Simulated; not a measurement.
# As4C12N12, r2SCAN: a self-consistent calculation at fixed positions

Program: an electronic-structure code (development build), plane waves with its own PAW datasets. The cell is a slab in vacuum. It was generated, and needn't be a real material.

## Input

Lengths are in Å, energies in eV and positions fractional. Keys for the starting density, mixing and convergence are left out.

```yaml
crystal:
  lattice:
    - [5.84771, 0.0, 0.0]
    - [1.627956, 5.534623, 0.0]
    - [0.0, 0.0, 33.93620173]
  atoms:
    - { symbol: As, position: [0.314174, 0.314708, 0.27652961] }
    - { symbol: As, position: [0.49941, 0.493027, 0.53720871] }
    - { symbol: As, position: [0.830504, 0.82661, 0.41280598] }
    - { symbol: As, position: [0.018002, 0.004997, 0.67279265] }
    - { symbol: C, position: [0.447268, 0.030344, 0.25046999] }
    - { symbol: C, position: [0.629561, 0.2059, 0.51049639] }
    - { symbol: C, position: [0.126671, 0.697621, 0.43940501] }
    - { symbol: C, position: [0.303655, 0.879501, 0.69965208] }
    - { symbol: "N", position: [0.461638, 0.071338, 0.35790771] }
    - { symbol: "N", position: [0.64048, 0.243214, 0.61785548] }
    - { symbol: "N", position: [0.074913, 0.683499, 0.33216936] }
    - { symbol: "N", position: [0.260574, 0.858746, 0.59089798] }
    - { symbol: C, position: [0.021008, 0.259545, 0.2782924] }
    - { symbol: C, position: [0.203435, 0.446345, 0.53976961] }
    - { symbol: C, position: [0.888782, 0.127987, 0.41187936] }
    - { symbol: C, position: [0.06424, 0.308934, 0.67053696] }
    - { symbol: "N", position: [0.823979, 0.255887, 0.28049228] }
    - { symbol: "N", position: [0.005575, 0.430401, 0.5407588] }
    - { symbol: "N", position: [0.896891, 0.317806, 0.40794628] }
    - { symbol: "N", position: [0.077526, 0.497924, 0.66881983] }
    - { symbol: "N", position: [0.688618, 0.03497, 0.48897858] }
    - { symbol: "N", position: [0.872805, 0.21286, 0.74953001] }
    - { symbol: "N", position: [0.289956, 0.634504, 0.46021602] }
    - { symbol: "N", position: [0.481857, 0.81386, 0.71999893] }
    - { symbol: C, position: [0.409338, 0.142454, 0.32630863] }
    - { symbol: C, position: [0.59143, 0.309937, 0.58671211] }
    - { symbol: C, position: [0.011064, 0.73526, 0.36254928] }
    - { symbol: C, position: [0.183434, 0.913283, 0.62330447] }
kpoints:
  mp_grid: { grid: [3, 3, 1], shift: [0.0, 0.0, 0.0] }
magnetization:
  spin_polarized: false
scf:
  occupations: { method: fermi_dirac, width: 0.0205 }
  lower_state_search: "off"
hamiltonian:
  pseudopotentials: { kind: paw }
  xc: r2scan
efield:
  axis: 3
  dipole_correction: true
basis:
  ecutwfc: 500
```

## Result

- Free energy: -27060.7809 eV per cell, -966.4565 eV per atom (its zero depends on the PAW datasets)
- Energy extrapolated to zero smearing: -27060.7374 eV per cell
- Valence electrons: 168
- k-points at the start of the run: 5
- Spin: not polarised

Electrons near each atom are the smooth valence density's integral over a sphere (radii in Å: As 1.40, C 1.06, N 1.02). The spheres may overlap, only waves up to 11 Å⁻¹ are summed, and the values aren't ionic charges.

| Atom | Electrons |
|---|---|
| As 1 | 14.77 |
| As 2 | 14.63 |
| As 3 | 14.45 |
| As 4 | 14.63 |
| C 5 | 3.30 |
| C 6 | 4.60 |
| C 7 | 4.70 |
| C 8 | 4.53 |
| N 9 | 5.24 |
| N 10 | 5.32 |
| N 11 | 5.40 |
| N 12 | 5.16 |
| C 13 | 4.76 |
| C 14 | 4.67 |
| C 15 | 4.91 |
| C 16 | 4.93 |
| N 17 | 5.23 |
| N 18 | 5.17 |
| N 19 | 5.37 |
| N 20 | 5.36 |
| N 21 | 5.15 |
| N 22 | 4.01 |
| N 23 | 5.24 |
| N 24 | 5.06 |
| C 25 | 4.65 |
| C 26 | 4.75 |
| C 27 | 4.85 |
| C 28 | 4.53 |

Long-wave Fourier components of the smooth valence density, as its integral over the cell times exp(-iG·r), in electrons:

| h k l | d, Å | Re | Im |
|---|---|---|---|
| 0 0 1 | 33.936 | -103 | -6.32 |
| 0 0 2 | 16.968 | -6.54 | -0.96 |
| 0 0 3 | 11.312 | 34.3 | 7.51 |
| 0 0 4 | 8.484 | 6.59 | 2.03 |
| 0 0 5 | 6.787 | -21.1 | -10.6 |
| 0 0 6 | 5.656 | -8.15 | -6.22 |
| 1 0 0 | 5.610 | 11.9 | -9.41 |
| 1 0 1 | 5.535 | -5.21 | 5.01 |
| 1 0 -1 | 5.535 | -4.64 | -7.87 |
| 0 1 0 | 5.535 | 6.38 | -17.1 |
| 0 1 1 | 5.463 | -6.12 | 6.86 |
| 0 1 -1 | 5.463 | 12.7 | -5.39 |
| 1 0 2 | 5.327 | -25.4 | 23.6 |
| 1 0 -2 | 5.327 | 1.48 | 12.2 |

This state isn't known to be the ground state.
